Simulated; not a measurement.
# Nd4Ge2Ni10, RPBE: a self-consistent calculation at fixed positions

Program: an electronic-structure code (development build), plane waves with its own PAW datasets. The cell is a known structure type with other elements put in, then strained and with its atoms displaced. It was generated, and needn't be a real material.

## Input

Lengths are in Å, energies in eV and positions fractional. Keys for the starting density, mixing and convergence are left out.

```yaml
crystal:
  lattice:
    - [4.033935, 0.134063, -0.023798]
    - [1.767114, -7.819198, 0.097633]
    - [0.048663, 0.120177, -8.492724]
  atoms:
    - { symbol: Nd, position: [0.748526, 0.409513, 0.721166] }
    - { symbol: Nd, position: [0.197498, 0.602736, 0.237931] }
    - { symbol: Nd, position: [0.987119, 0.984569, 0.015291] }
    - { symbol: Nd, position: [0.007066, 0.996116, 0.492237] }
    - { symbol: Ge, position: [0.469078, 0.09436, 0.743836] }
    - { symbol: Ge, position: [0.56969, 0.868992, 0.245541] }
    - { symbol: Ni, position: [0.163636, 0.617486, 0.9013] }
    - { symbol: Ni, position: [0.833165, 0.358117, 0.403941] }
    - { symbol: Ni, position: [0.809188, 0.357092, 0.102256] }
    - { symbol: Ni, position: [0.193745, 0.569677, 0.580492] }
    - { symbol: Ni, position: [0.332147, 0.344927, 0.991693] }
    - { symbol: Ni, position: [0.677278, 0.703243, 0.481723] }
    - { symbol: Ni, position: [0.661706, 0.68041, 0.032406] }
    - { symbol: Ni, position: [0.368477, 0.308331, 0.502824] }
    - { symbol: Ni, position: [0.584248, 0.773158, 0.766168] }
    - { symbol: Ni, position: [0.390101, 0.19796, 0.250053] }
kpoints:
  mp_grid: { grid: [5, 3, 2], shift: [0.5, 0.5, 0.0] }
magnetization:
  spin_polarized: false
scf:
  occupations: { method: gaussian, width: 0.0541 }
  lower_state_search: "off"
hamiltonian:
  pseudopotentials: { kind: paw }
  xc: rpbe
basis:
  ecutwfc: 420
```

## Result

- Free energy: -96409.6145 eV per cell, -6025.6009 eV per atom (its zero depends on the PAW datasets)
- Energy extrapolated to zero smearing: -96409.5389 eV per cell
- Valence electrons: 264
- k-points at the start of the run: 16
- Spin: not polarised

Electrons near each atom are the smooth valence density's integral over a sphere (radii in Å: Nd 1.40, Ge 1.40, Ni 1.38). The spheres may overlap, only waves up to 11 Å⁻¹ are summed, and the values aren't ionic charges.

| Atom | Electrons |
|---|---|
| Nd 1 | 11.73 |
| Nd 2 | 11.68 |
| Nd 3 | 11.52 |
| Nd 4 | 11.53 |
| Ge 5 | 12.93 |
| Ge 6 | 13.27 |
| Ni 7 | 17.74 |
| Ni 8 | 17.81 |
| Ni 9 | 17.75 |
| Ni 10 | 17.84 |
| Ni 11 | 17.80 |
| Ni 12 | 17.70 |
| Ni 13 | 17.92 |
| Ni 14 | 18.14 |
| Ni 15 | 17.50 |
| Ni 16 | 17.55 |

Long-wave Fourier components of the smooth valence density, as its integral over the cell times exp(-iG·r), in electrons:

| h k l | d, Å | Re | Im |
|---|---|---|---|
| 0 0 1 | 8.490 | -1.46 | -8.11 |
| 0 1 0 | 7.871 | -45.8 | -0.90 |
| 0 1 -1 | 5.853 | 21.4 | 12.5 |
| 0 1 1 | 5.695 | -23.4 | 4.50 |
| 0 0 2 | 4.245 | 30.3 | -4.40 |
| 1 0 0 | 3.964 | -31.9 | 3.60 |
| 0 2 0 | 3.936 | -34.7 | 4.63 |
| 1 1 0 | 3.843 | -33.7 | 5.47 |
| 0 1 -2 | 3.780 | -28.9 | -6.86 |
| 0 1 2 | 3.694 | -39.5 | 1.35 |
| 1 0 1 | 3.615 | 9.27 | -5.30 |
| 0 2 -1 | 3.609 | -20.3 | -15.6 |
| 1 0 -1 | 3.568 | -8.25 | 4.01 |
| 0 2 1 | 3.534 | 18.3 | 13.1 |

This state isn't known to be the ground state.
